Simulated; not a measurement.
# Sn4Se8, a composed functional: a self-consistent calculation at fixed positions

Program: an electronic-structure code (development build), plane waves with its own PAW datasets. The cell is a slab in vacuum. It was generated, and needn't be a real material.

## Input

Lengths are in Å, energies in eV and positions fractional. Keys for the starting density, mixing and convergence are left out.

```yaml
crystal:
  lattice:
    - [12.773904, 0.0, 0.0]
    - [-0.576584, -3.747623, 0.0]
    - [0.0, 0.0, 21.93814345]
  atoms:
    - { symbol: Sn, position: [0.222474, 0.06393, 0.38745302] }
    - { symbol: Sn, position: [0.717909, 0.375757, 0.4715096] }
    - { symbol: Sn, position: [0.155074, 0.580252, 0.53017015] }
    - { symbol: Sn, position: [0.648186, 0.877723, 0.58834215] }
    - { symbol: Se, position: [0.856578, 0.440038, 0.39868849] }
    - { symbol: Se, position: [0.32293, 0.743253, 0.46428524] }
    - { symbol: Se, position: [0.79265, 0.919613, 0.54197881] }
    - { symbol: Se, position: [0.238754, 0.093576, 0.59020674] }
    - { symbol: Se, position: [0.591696, 0.770532, 0.407615] }
    - { symbol: Se, position: [0.063101, 0.04972, 0.46662719] }
    - { symbol: Se, position: [0.523071, 0.223787, 0.54938739] }
    - { symbol: Se, position: [0.996514, 0.483668, 0.61254698] }
kpoints:
  mp_grid: { grid: [2, 5, 1], shift: [0.0, 0.0, 0.0] }
magnetization:
  spin_polarized: false
scf:
  occupations: { method: fermi_dirac }
  lower_state_search: "off"
hamiltonian:
  pseudopotentials: { kind: paw }
  xc:
    exchange: { pbe: { weight: 1.0, kappa: 1.119, mu: 0.2008 } }
    correlation: { pbe: { weight: 1.0, beta: 0.0507 } }
efield:
  axis: 3
  dipole_correction: true
basis:
  ecutwfc: 420
```

## Result

- Free energy: -67810.0489 eV per cell, -5650.8374 eV per atom (its zero depends on the PAW datasets)
- Energy extrapolated to zero smearing: -67809.8839 eV per cell
- Valence electrons: 184
- k-points at the start of the run: 6
- Spin: not polarised

Electrons near each atom are the smooth valence density's integral over a sphere (radii in Å: Sn 1.40, Se 1.40). The spheres may overlap, only waves up to 11 Å⁻¹ are summed, and the values aren't ionic charges.

| Atom | Electrons |
|---|---|
| Sn 1 | 12.16 |
| Sn 2 | 12.36 |
| Sn 3 | 12.45 |
| Sn 4 | 12.73 |
| Se 5 | 14.88 |
| Se 6 | 15.02 |
| Se 7 | 15.50 |
| Se 8 | 15.01 |
| Se 9 | 14.77 |
| Se 10 | 15.07 |
| Se 11 | 14.99 |
| Se 12 | 14.70 |

Long-wave Fourier components of the smooth valence density, as its integral over the cell times exp(-iG·r), in electrons:

| h k l | d, Å | Re | Im |
|---|---|---|---|
| 0 0 1 | 21.938 | -162 | 1.29 |
| 1 0 0 | 12.625 | 8.68 | 2.36 |
| 0 0 2 | 10.969 | 106 | -3.07 |
| 1 0 1 | 10.943 | -4.49 | 1.02 |
| 1 0 -1 | 10.943 | -7.40 | -5.58 |
| 1 0 2 | 8.280 | -2.49 | -2.03 |
| 1 0 -2 | 8.280 | 1.93 | 5.39 |
| 0 0 3 | 7.313 | -39.2 | 5.20 |
| 1 0 3 | 6.328 | 6.80 | 0.27 |
| 1 0 -3 | 6.328 | 4.20 | -0.09 |
| 2 0 0 | 6.313 | -24.6 | -27.5 |
| 2 0 1 | 6.066 | 28.8 | 32.7 |
| 2 0 -1 | 6.066 | 16.5 | 16.8 |
| 0 0 4 | 5.484 | -14.8 | -6.83 |

This state isn't known to be the ground state.
